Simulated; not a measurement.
# Mo2Bi2, PBE: a self-consistent calculation at fixed positions

Program: an electronic-structure code (development build), plane waves with its own PAW datasets. The cell is a known structure type with other elements put in, at an estimated volume. It was generated, and needn't be a real material.

## Input

Lengths are in Å, energies in eV and positions fractional. Keys for the starting density, mixing and convergence are left out.

```yaml
crystal:
  lattice:
    - [4.679863, 0.0, 0.0]
    - [0.0, 4.679863, 0.0]
    - [0.0, 0.0, 3.482173]
  atoms:
    - { symbol: Mo, position: [0.0, 0.5, 0.5] }
    - { symbol: Mo, position: [0.5, 0.0, 0.5] }
    - { symbol: Bi, position: [0.0, 0.0, 0.0] }
    - { symbol: Bi, position: [0.5, 0.5, 0.0] }
kpoints:
  mp_grid: { grid: [4, 4, 5], shift: [0.5, 0.5, 0.5] }
magnetization:
  spin_polarized: false
scf:
  occupations: { method: fermi_dirac }
  lower_state_search: "off"
hamiltonian:
  pseudopotentials: { kind: paw }
  xc: pbe
basis:
  ecutwfc: 420
```

## Result

- Free energy: -34702.0255 eV per cell, -8675.5064 eV per atom (its zero depends on the PAW datasets)
- Energy extrapolated to zero smearing: -34701.9506 eV per cell
- Valence electrons: 58
- k-points at the start of the run: 9
- Spin: not polarised

Electrons near each atom are the smooth valence density's integral over a sphere (radii in Å: Mo 1.40, Bi 1.40). The spheres may overlap, only waves up to 11 Å⁻¹ are summed, and the values aren't ionic charges.

| Atom | Electrons |
|---|---|
| Mo 1 | 12.66 |
| Mo 2 | 12.66 |
| Bi 3 | 13.12 |
| Bi 4 | 13.12 |

Long-wave Fourier components of the smooth valence density, as its integral over the cell times exp(-iG·r), in electrons:

| h k l | d, Å | Re | Im |
|---|---|---|---|
| 0 0 1 | 3.482 | 0.44 | 0.00 |
| 1 1 0 | 3.309 | 0.39 | 0.00 |
| 1 -1 0 | 3.309 | 0.39 | 0.00 |
| 1 1 1 | 2.399 | 23.5 | 0.00 |
| 1 1 -1 | 2.399 | 23.5 | 0.00 |
| 1 -1 1 | 2.399 | 23.5 | 0.00 |
| 1 -1 -1 | 2.399 | 23.5 | 0.00 |
| 0 2 0 | 2.340 | 22.7 | 0.00 |
| 2 0 0 | 2.340 | 22.7 | 0.00 |
| 0 2 1 | 1.942 | 0.04 | 0.00 |
| 0 2 -1 | 1.942 | 0.04 | 0.00 |
| 2 0 1 | 1.942 | 0.04 | 0.00 |
| 2 0 -1 | 1.942 | 0.04 | 0.00 |
| 0 0 2 | 1.741 | 13.0 | 0.00 |

This state isn't known to be the ground state.
